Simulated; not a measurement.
# Mo4As8, a composed functional: a self-consistent calculation at fixed positions

Program: an electronic-structure code (development build), plane waves with its own PAW datasets. The cell is a slab in vacuum. It was generated, and needn't be a real material.

## Input

Lengths are in Å, energies in eV and positions fractional. Keys for the starting density, mixing and convergence are left out.

```yaml
crystal:
  lattice:
    - [3.34767, 0.0, 0.0]
    - [-1.803064, 4.608439, 0.0]
    - [0.0, 0.0, 23.871015]
  atoms:
    - { symbol: Mo, position: [0.073648, 0.174761, 0.249292] }
    - { symbol: Mo, position: [0.514449, 0.933361, 0.52659] }
    - { symbol: Mo, position: [0.340842, 0.492606, 0.131619] }
    - { symbol: Mo, position: [0.662823, 0.275694, 0.406094] }
    - { symbol: As, position: [0.17579, 0.228389, 0.023394] }
    - { symbol: As, position: [0.539041, 0.946283, 0.317736] }
    - { symbol: As, position: [0.034848, 0.687888, 0.050219] }
    - { symbol: As, position: [0.283412, 0.412347, 0.335379] }
    - { symbol: As, position: [0.831448, 0.613844, 0.228348] }
    - { symbol: As, position: [0.273012, 0.294802, 0.498424] }
    - { symbol: As, position: [0.623165, 0.062569, 0.162378] }
    - { symbol: As, position: [0.846136, 0.800388, 0.436004] }
kpoints:
  mp_grid: { grid: [6, 4, 1], shift: [0.5, 0.5, 0.0] }
magnetization:
  spin_polarized: false
scf:
  occupations: { method: fermi_dirac }
  lower_state_search: "off"
hamiltonian:
  pseudopotentials: { kind: paw }
  xc: { exchange: { b88: 0.49, pbe: 0.51 }, correlation: pbe }
basis:
  ecutwfc: 420
```

## Result

- Free energy: -58741.8623 eV per cell, -4895.1552 eV per atom (its zero depends on the PAW datasets)
- Energy extrapolated to zero smearing: -58741.7207 eV per cell
- Valence electrons: 176
- k-points at the start of the run: 12
- Spin: not polarised

Electrons near each atom are the smooth valence density's integral over a sphere (radii in Å: Mo 1.40, As 1.40). The spheres may overlap, only waves up to 11 Å⁻¹ are summed, and the values aren't ionic charges.

| Atom | Electrons |
|---|---|
| Mo 1 | 13.01 |
| Mo 2 | 12.60 |
| Mo 3 | 12.51 |
| Mo 4 | 12.87 |
| As 5 | 13.80 |
| As 6 | 14.35 |
| As 7 | 13.98 |
| As 8 | 14.62 |
| As 9 | 14.14 |
| As 10 | 14.35 |
| As 11 | 14.16 |
| As 12 | 14.12 |

Long-wave Fourier components of the smooth valence density, as its integral over the cell times exp(-iG·r), in electrons:

| h k l | d, Å | Re | Im |
|---|---|---|---|
| 0 0 1 | 23.871 | -19.4 | -96.0 |
| 0 0 2 | 11.935 | 16.4 | -0.62 |
| 0 0 3 | 7.957 | -9.18 | -17.1 |
| 0 0 4 | 5.968 | 23.6 | -9.72 |
| 0 0 5 | 4.774 | -4.05 | -8.89 |
| 0 1 0 | 4.608 | 2.77 | -16.3 |
| 0 1 1 | 4.525 | -20.7 | 7.35 |
| 0 1 -1 | 4.525 | -4.89 | 1.09 |
| 0 1 2 | 4.299 | 8.38 | 0.48 |
| 0 1 -2 | 4.299 | -3.18 | -4.49 |
| 0 1 3 | 3.988 | -4.18 | 7.59 |
| 0 1 -3 | 3.988 | -8.80 | -13.3 |
| 0 0 6 | 3.978 | 20.6 | -15.5 |
| 0 1 4 | 3.647 | 8.78 | -3.63 |

This state isn't known to be the ground state.
